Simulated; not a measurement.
# S2Se2Na2, PBE: a self-consistent calculation at fixed positions

Program: an electronic-structure code (development build), plane waves with its own PAW datasets. The cell is a known structure type with other elements put in, then strained and with its atoms displaced. It was generated, and needn't be a real material.

## Input

Lengths are in Å, energies in eV and positions fractional. Keys for the starting density, mixing and convergence are left out.

```yaml
crystal:
  lattice:
    - [4.614424, -0.002212, -0.006537]
    - [-0.002212, 4.609177, 0.012875]
    - [-0.010594, 0.020865, 7.410282]
  atoms:
    - { symbol: S, position: [0.266524, 0.264501, 0.645386] }
    - { symbol: S, position: [0.737378, 0.735521, 0.364998] }
    - { symbol: Se, position: [0.2244, 0.207201, 0.201688] }
    - { symbol: Se, position: [0.759023, 0.719428, 0.784499] }
    - { symbol: Na, position: [0.775298, 0.269445, 0.981585] }
    - { symbol: Na, position: [0.189456, 0.765126, 0.018966] }
kpoints:
  mp_grid: { grid: [4, 4, 3], shift: [0.0, 0.0, 0.0] }
magnetization:
  spin_polarized: false
scf:
  occupations: { method: gaussian, width: 0.036 }
  lower_state_search: "off"
hamiltonian:
  pseudopotentials: { kind: paw }
  xc: pbe
basis:
  ecutwfc: 420
```

## Result

- Free energy: -15711.7883 eV per cell, -2618.6314 eV per atom (its zero depends on the PAW datasets)
- Energy extrapolated to zero smearing: -15711.7843 eV per cell
- Valence electrons: 62
- k-points at the start of the run: 26
- Spin: not polarised

Electrons near each atom are the smooth valence density's integral over a sphere (radii in Å: S 1.32, Se 1.40, Na 1.40). The spheres may overlap, only waves up to 11 Å⁻¹ are summed, and the values aren't ionic charges.

| Atom | Electrons |
|---|---|
| S 1 | 4.77 |
| S 2 | 4.76 |
| Se 3 | 14.75 |
| Se 4 | 14.71 |
| Na 5 | 8.43 |
| Na 6 | 8.47 |

Long-wave Fourier components of the smooth valence density, as its integral over the cell times exp(-iG·r), in electrons:

| h k l | d, Å | Re | Im |
|---|---|---|---|
| 0 0 1 | 7.410 | 17.5 | 0.50 |
| 1 0 0 | 4.614 | 6.20 | 0.55 |
| 0 1 0 | 4.609 | 0.05 | 0.19 |
| 0 1 1 | 3.924 | -15.5 | -6.85 |
| 1 0 -1 | 3.922 | 25.1 | 0.72 |
| 1 0 1 | 3.912 | -15.0 | -2.26 |
| 0 1 -1 | 3.904 | 16.9 | 4.54 |
| 0 0 2 | 3.705 | -8.52 | -1.75 |
| 1 -1 0 | 3.263 | 15.1 | -7.01 |
| 1 1 0 | 3.260 | -14.1 | -6.20 |
| 1 -1 -1 | 2.993 | -11.1 | -3.75 |
| 1 1 1 | 2.986 | 7.25 | -2.95 |
| 1 1 -1 | 2.981 | 13.5 | -0.54 |
| 1 -1 1 | 2.979 | -8.88 | -3.69 |

This state isn't known to be the ground state.
